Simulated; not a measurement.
# Be2Ho2P2, PBE: a self-consistent calculation at fixed positions

Program: an electronic-structure code (development build), plane waves with its own PAW datasets. The cell is a known structure type with other elements put in, at an estimated volume. It was generated, and needn't be a real material.

## Input

Lengths are in Å, energies in eV and positions fractional. Keys for the starting density, mixing and convergence are left out.

```yaml
crystal:
  lattice:
    - [3.974328, 0.0, 0.0]
    - [0.0, 3.974328, 0.0]
    - [0.0, 0.0, 6.62791]
  atoms:
    - { symbol: Be, position: [0.0, 0.0, 0.0] }
    - { symbol: Be, position: [0.5, 0.5, 0.0] }
    - { symbol: Ho, position: [0.5, 0.0, 0.659] }
    - { symbol: Ho, position: [0.0, 0.5, 0.341] }
    - { symbol: P, position: [0.5, 0.0, 0.219] }
    - { symbol: P, position: [0.0, 0.5, 0.781] }
kpoints:
  mp_grid: { grid: [5, 5, 3], shift: [0.0, 0.0, 0.0] }
magnetization:
  spin_polarized: false
scf:
  occupations: { method: fermi_dirac }
  lower_state_search: "off"
hamiltonian:
  pseudopotentials: { kind: paw }
  xc: pbe
basis:
  ecutwfc: 420
```

## Result

- Free energy: -24334.5407 eV per cell, -4055.7568 eV per atom (its zero depends on the PAW datasets)
- Energy extrapolated to zero smearing: -24333.8814 eV per cell
- Valence electrons: 56
- k-points at the start of the run: 12
- Spin: not polarised

Electrons near each atom are the smooth valence density's integral over a sphere (radii in Å: Be 1.31, Ho 1.40, P 1.39). The spheres may overlap, only waves up to 11 Å⁻¹ are summed, and the values aren't ionic charges.

| Atom | Electrons |
|---|---|
| Be 1 | 1.74 |
| Be 2 | 1.74 |
| Ho 3 | 19.05 |
| Ho 4 | 19.05 |
| P 5 | 4.57 |
| P 6 | 4.57 |

Long-wave Fourier components of the smooth valence density, as its integral over the cell times exp(-iG·r), in electrons:

| h k l | d, Å | Re | Im |
|---|---|---|---|
| 0 0 1 | 6.628 | -15.8 | 0.00 |
| 0 1 1 | 3.409 | 0.00 | 20.3 |
| 0 1 -1 | 3.409 | 0.00 | -20.3 |
| 1 0 1 | 3.409 | 0.00 | -20.3 |
| 1 0 -1 | 3.409 | 0.00 | 20.3 |
| 0 0 2 | 3.314 | -14.8 | 0.00 |
| 1 1 0 | 2.810 | -28.1 | 0.00 |
| 1 -1 0 | 2.810 | -28.1 | 0.00 |
| 1 1 1 | 2.587 | 13.3 | 0.00 |
| 1 1 -1 | 2.587 | 13.3 | 0.00 |
| 1 -1 1 | 2.587 | 13.3 | 0.00 |
| 1 -1 -1 | 2.587 | 13.3 | 0.00 |
| 0 1 2 | 2.545 | 0.00 | -22.7 |
| 0 1 -2 | 2.545 | 0.00 | 22.7 |

This state isn't known to be the ground state.
